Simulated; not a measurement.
# Zn2C2O6, PBE: a self-consistent calculation at fixed positions

Program: an electronic-structure code (development build), plane waves with its own PAW datasets. The cell matches entry 9000099 of the Crystallography Open Database, at 1.017 times its volume per atom.

## Input

Lengths are in Å, energies in eV and positions fractional. Keys for the starting density, mixing and convergence are left out.

```yaml
crystal:
  lattice:
    - [4.679182, 0.0, 0.0]
    - [-2.339591, 4.052298, 0.0]
    - [-2.339591, 1.350766, 5.036728]
  atoms:
    - { symbol: Zn, position: [0.0, 0.0, 0.0] }
    - { symbol: Zn, position: [0.5, 0.5, 0.5] }
    - { symbol: C, position: [0.25, 0.75, 0.75] }
    - { symbol: C, position: [0.75, 0.25, 0.25] }
    - { symbol: O, position: [0.5264, 0.75, 0.75] }
    - { symbol: O, position: [0.25, 0.0264, 0.75] }
    - { symbol: O, position: [0.9736, 0.4736, 0.75] }
    - { symbol: O, position: [0.4736, 0.25, 0.25] }
    - { symbol: O, position: [0.75, 0.9736, 0.25] }
    - { symbol: O, position: [0.0264, 0.5264, 0.25] }
kpoints:
  mp_grid: { grid: [5, 5, 4], shift: [0.0, 0.0, 0.5] }
magnetization:
  spin_polarized: false
scf:
  occupations: { method: fermi_dirac }
  lower_state_search: "off"
hamiltonian:
  pseudopotentials: { kind: paw }
  xc: pbe
basis:
  ecutwfc: 420
```

## Result

- Free energy: -10543.7742 eV per cell, -1054.3774 eV per atom (its zero depends on the PAW datasets)
- Energy extrapolated to zero smearing: -10543.7742 eV per cell
- Valence electrons: 68
- k-points at the start of the run: 30
- Spin: not polarised

Electrons near each atom are the smooth valence density's integral over a sphere (radii in Å: Zn 1.40, C 1.06, O 0.95). The spheres may overlap, only waves up to 11 Å⁻¹ are summed, and the values aren't ionic charges.

| Atom | Electrons |
|---|---|
| Zn 1 | 11.39 |
| Zn 2 | 11.39 |
| C 3 | 5.86 |
| C 4 | 5.86 |
| O 5 | 5.97 |
| O 6 | 5.97 |
| O 7 | 5.97 |
| O 8 | 5.97 |
| O 9 | 5.97 |
| O 10 | 5.97 |

Long-wave Fourier components of the smooth valence density, as its integral over the cell times exp(-iG·r), in electrons:

| h k l | d, Å | Re | Im |
|---|---|---|---|
| 0 1 1 | 3.571 | 6.91 | 0.00 |
| 1 0 -1 | 3.571 | 6.91 | 0.00 |
| 1 -1 0 | 3.571 | 6.91 | 0.00 |
| 1 -1 -2 | 2.763 | 25.3 | 0.00 |
| 0 1 -1 | 2.763 | 25.3 | 0.00 |
| 1 0 1 | 2.763 | 25.3 | 0.00 |
| 0 0 2 | 2.518 | -11.6 | 0.00 |
| 1 1 0 | 2.340 | 8.02 | 0.00 |
| 1 -2 -1 | 2.340 | 8.02 | 0.00 |
| 2 -1 -1 | 2.340 | 8.02 | 0.00 |
| 1 1 1 | 2.122 | 15.1 | 0.00 |
| 1 1 -1 | 2.122 | -15.1 | 0.00 |
| 1 -2 0 | 2.122 | 15.1 | 0.00 |
| 1 -2 -2 | 2.122 | -15.1 | 0.00 |

This state isn't known to be the ground state.
